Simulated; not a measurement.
# B2Cd2P4, r2SCAN: a self-consistent calculation at fixed positions

Program: an electronic-structure code (development build), plane waves with its own PAW datasets. The cell is a known structure type with other elements put in, then strained and with its atoms displaced. It was generated, and needn't be a real material.

## Input

Lengths are in Å, energies in eV and positions fractional. Keys for the starting density, mixing and convergence are left out.

```yaml
crystal:
  lattice:
    - [-0.135159, 5.430693, -0.156625]
    - [5.372852, -0.135159, 0.036607]
    - [2.584508, 2.794688, -5.267583]
  atoms:
    - { symbol: B, position: [0.499543, 0.484701, 0.051126] }
    - { symbol: B, position: [0.281074, 0.76459, 0.439918] }
    - { symbol: Cd, position: [0.997299, 0.952357, 0.993917] }
    - { symbol: Cd, position: [0.740691, 0.235755, 0.52829] }
    - { symbol: P, position: [0.34603, 0.416796, 0.73676] }
    - { symbol: P, position: [0.596771, 0.123195, 0.256254] }
    - { symbol: P, position: [0.867451, 0.880207, 0.738824] }
    - { symbol: P, position: [0.139671, 0.554184, 0.283085] }
kpoints:
  mp_grid: { grid: [4, 4, 4], shift: [0.5, 0.0, 0.5] }
magnetization:
  spin_polarized: false
scf:
  occupations: { method: fermi_dirac, width: 0.0502 }
  lower_state_search: "off"
hamiltonian:
  pseudopotentials: { kind: paw }
  xc: r2scan
basis:
  ecutwfc: 500
```

## Result

- Free energy: -19881.3376 eV per cell, -2485.1672 eV per atom (its zero depends on the PAW datasets)
- Energy extrapolated to zero smearing: -19881.3214 eV per cell
- Valence electrons: 66
- k-points at the start of the run: 32
- Spin: not polarised

Electrons near each atom are the smooth valence density's integral over a sphere (radii in Å: B 1.15, Cd 1.40, P 1.39). The spheres may overlap, only waves up to 11 Å⁻¹ are summed, and the values aren't ionic charges.

| Atom | Electrons |
|---|---|
| B 1 | 2.47 |
| B 2 | 2.51 |
| Cd 3 | 19.05 |
| Cd 4 | 19.38 |
| P 5 | 4.36 |
| P 6 | 4.61 |
| P 7 | 4.76 |
| P 8 | 4.92 |

Long-wave Fourier components of the smooth valence density, as its integral over the cell times exp(-iG·r), in electrons:

| h k l | d, Å | Re | Im |
|---|---|---|---|
| 0 0 1 | 5.201 | -1.09 | 2.29 |
| 1 0 1 | 4.921 | 11.7 | -11.5 |
| 0 1 0 | 4.792 | 14.4 | -10.4 |
| 0 1 1 | 4.748 | 14.6 | 20.7 |
| 1 0 0 | 4.698 | 13.0 | 13.9 |
| 1 -1 0 | 3.912 | -0.49 | -1.50 |
| 1 1 1 | 3.723 | -1.01 | 5.72 |
| 1 -1 1 | 3.202 | 29.8 | 0.79 |
| 1 1 2 | 3.072 | 28.8 | -5.02 |
| 1 -1 -1 | 3.055 | 29.2 | -9.67 |
| 1 0 2 | 2.999 | 17.5 | 14.6 |
| 1 1 0 | 2.984 | 27.6 | 12.7 |
| 0 1 -1 | 2.928 | 8.87 | 14.4 |
| 0 1 2 | 2.898 | 7.33 | -6.41 |

This state isn't known to be the ground state.
